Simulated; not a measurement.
# O2S6Na6P2, a composed functional: a self-consistent calculation at fixed positions

Program: an electronic-structure code (development build), plane waves with its own PAW datasets. The cell matches entry 1533013 of the Crystallography Open Database, at 1.037 times its volume per atom.

## Input

Lengths are in Å, energies in eV and positions fractional. Keys for the starting density, mixing and convergence are left out.

```yaml
crystal:
  lattice:
    - [4.813785, 5.844215, 0.0]
    - [4.813785, -5.844215, 0.0]
    - [0.0, 0.0, -6.005324]
  atoms:
    - { symbol: O, position: [0.803, 0.197, 0.3886] }
    - { symbol: O, position: [0.197, 0.803, 0.8886] }
    - { symbol: S, position: [0.6191, 0.3809, 0.7279] }
    - { symbol: S, position: [0.3809, 0.6191, 0.2279] }
    - { symbol: Na, position: [0.315, 0.0834, 0.7505] }
    - { symbol: Na, position: [0.685, 0.9166, 0.2505] }
    - { symbol: Na, position: [0.9166, 0.685, 0.7505] }
    - { symbol: Na, position: [0.0834, 0.315, 0.2505] }
    - { symbol: S, position: [0.6894, 0.9548, 0.7747] }
    - { symbol: S, position: [0.3106, 0.0452, 0.2747] }
    - { symbol: S, position: [0.0452, 0.3106, 0.7747] }
    - { symbol: S, position: [0.9548, 0.6894, 0.2747] }
    - { symbol: P, position: [0.794, 0.206, 0.645] }
    - { symbol: P, position: [0.206, 0.794, 0.145] }
    - { symbol: Na, position: [0.3684, 0.6316, 0.7062] }
    - { symbol: Na, position: [0.6316, 0.3684, 0.2062] }
kpoints:
  mp_grid: { grid: [3, 3, 3], shift: [0.0, 0.0, 0.0] }
magnetization:
  spin_polarized: false
scf:
  occupations: { method: fermi_dirac, width: 0.0929 }
  lower_state_search: "off"
hamiltonian:
  pseudopotentials: { kind: paw }
  xc: { exchange: r2scan, correlation: pbe }
basis:
  ecutwfc: 500
```

## Result

- Free energy: -17040.4122 eV per cell, -1065.0258 eV per atom (its zero depends on the PAW datasets)
- Energy extrapolated to zero smearing: -17040.4122 eV per cell
- Valence electrons: 112
- k-points at the start of the run: 8
- Spin: not polarised

Electrons near each atom are the smooth valence density's integral over a sphere (radii in Å: O 0.95, S 1.32, Na 1.40, P 1.39). The spheres may overlap, only waves up to 11 Å⁻¹ are summed, and the values aren't ionic charges.

| Atom | Electrons |
|---|---|
| O 1 | 5.92 |
| O 2 | 5.92 |
| S 3 | 5.48 |
| S 4 | 5.48 |
| Na 5 | 8.26 |
| Na 6 | 8.26 |
| Na 7 | 8.26 |
| Na 8 | 8.26 |
| S 9 | 5.48 |
| S 10 | 5.48 |
| S 11 | 5.48 |
| S 12 | 5.48 |
| P 13 | 6.44 |
| P 14 | 6.44 |
| Na 15 | 8.23 |
| Na 16 | 8.23 |

Long-wave Fourier components of the smooth valence density, as the integral over the cell of the density times exp(-iG·r), in electrons:

| h k l | d, Å | Re | Im |
|---|---|---|---|
| 1 0 0 | 7.431 | 1.10 | 0.00 |
| 0 1 0 | 7.431 | 1.10 | 0.00 |
| 1 -1 0 | 5.844 | -13.9 | 0.00 |
| 1 1 0 | 4.814 | 5.60 | 0.00 |
| 0 1 1 | 4.671 | -7.69 | 8.30 |
| 0 1 -1 | 4.671 | 7.69 | 8.30 |
| 1 0 1 | 4.671 | 7.69 | -8.30 |
| 1 0 -1 | 4.671 | -7.69 | -8.30 |
| 1 -1 1 | 4.188 | 9.54 | -7.28 |
| 1 -1 -1 | 4.188 | -9.54 | -7.28 |
| 2 0 0 | 3.716 | -14.2 | 0.00 |
| 0 2 0 | 3.716 | -14.2 | 0.00 |
| 1 -2 0 | 3.612 | -5.93 | 0.00 |
| 2 -1 0 | 3.612 | -5.93 | 0.00 |

This state isn't known to be the ground state.
